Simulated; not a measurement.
# Cd2Hf4Ni4, a composed functional: a self-consistent calculation at fixed positions

Program: an electronic-structure code (development build), plane waves with its own PAW datasets. The cell is a known structure type with other elements put in, then strained and with its atoms displaced. It was generated, and needn't be a real material.

## Input

Lengths are in Å, energies in eV and positions fractional. Keys for the starting density, mixing and convergence are left out.

```yaml
crystal:
  lattice:
    - [7.175672, -0.051433, 0.012623]
    - [-0.051433, 6.969057, -0.078487]
    - [0.00636, -0.039546, 3.593482]
  atoms:
    - { symbol: Cd, position: [0.994182, 0.011397, 0.011792] }
    - { symbol: Cd, position: [0.520335, 0.537756, 0.049624] }
    - { symbol: Hf, position: [0.18731, 0.702576, 0.458056] }
    - { symbol: Hf, position: [0.354811, 0.168512, 0.562265] }
    - { symbol: Hf, position: [0.836285, 0.313872, 0.526095] }
    - { symbol: Hf, position: [0.676495, 0.775052, 0.44154] }
    - { symbol: Ni, position: [0.387771, 0.860928, 0.92586] }
    - { symbol: Ni, position: [0.100939, 0.385414, 0.951052] }
    - { symbol: Ni, position: [0.630481, 0.114628, 0.973962] }
    - { symbol: Ni, position: [0.877213, 0.610081, 0.040626] }
kpoints:
  mp_grid: { grid: [2, 2, 3], shift: [0, 0, 0] }
magnetization:
  spin_polarized: false
scf:
  occupations: { method: fermi_dirac, width: 0.067 }
hamiltonian:
  pseudopotentials: { kind: paw }
  xc:
    exchange: pbe
    correlation: pbe
    exx: { coeff: 0.414, omega: 0.155 }
basis:
  ecutwfc: 420
```

## Result

The hybrid ran on the mesh above. Its free energy and density were then corrected to a 3×3×5 mesh, by adding the change that a PBE run showed between the two meshes.

- Free energy: -102754.3864 eV per cell, -10275.4386 eV per atom (its zero depends on the PAW datasets)
- Valence electrons: 216
- k-points at the start of the run: 8
- Spin: not polarised

Electrons near each atom are the smooth valence density's integral over a sphere (radii in Å: Cd 1.40, Hf 1.40, Ni 1.38). The spheres may overlap, only waves up to 11 Å⁻¹ are summed, and the values aren't ionic charges.

| Atom | Electrons |
|---|---|
| Cd 1 | 18.92 |
| Cd 2 | 19.18 |
| Hf 3 | 23.75 |
| Hf 4 | 23.71 |
| Hf 5 | 23.80 |
| Hf 6 | 23.96 |
| Ni 7 | 18.12 |
| Ni 8 | 17.91 |
| Ni 9 | 17.90 |
| Ni 10 | 18.13 |

Long-wave Fourier components of the smooth valence density, as its integral over the cell times exp(-iG·r), in electrons:

| h k l | d, Å | Re | Im |
|---|---|---|---|
| 1 0 0 | 7.175 | -2.27 | 7.15 |
| 0 1 0 | 6.967 | -2.61 | 8.10 |
| 1 -1 0 | 5.035 | -20.6 | 1.29 |
| 1 1 0 | 4.963 | -12.5 | -16.6 |
| 0 0 1 | 3.593 | 12.5 | 2.70 |
| 2 0 0 | 3.587 | -3.19 | 4.41 |
| 0 2 0 | 3.484 | -24.8 | -16.1 |
| 0 1 -1 | 3.223 | -22.3 | -11.1 |
| 1 0 1 | 3.217 | 16.7 | 0.84 |
| 2 -1 0 | 3.208 | -17.9 | 15.2 |
| 1 0 -1 | 3.208 | -8.36 | 8.65 |
| 2 1 0 | 3.171 | 20.0 | -3.26 |
| 0 1 1 | 3.165 | 22.4 | 11.2 |
| 1 -2 0 | 3.152 | 5.90 | -13.4 |

This state isn't known to be the ground state.
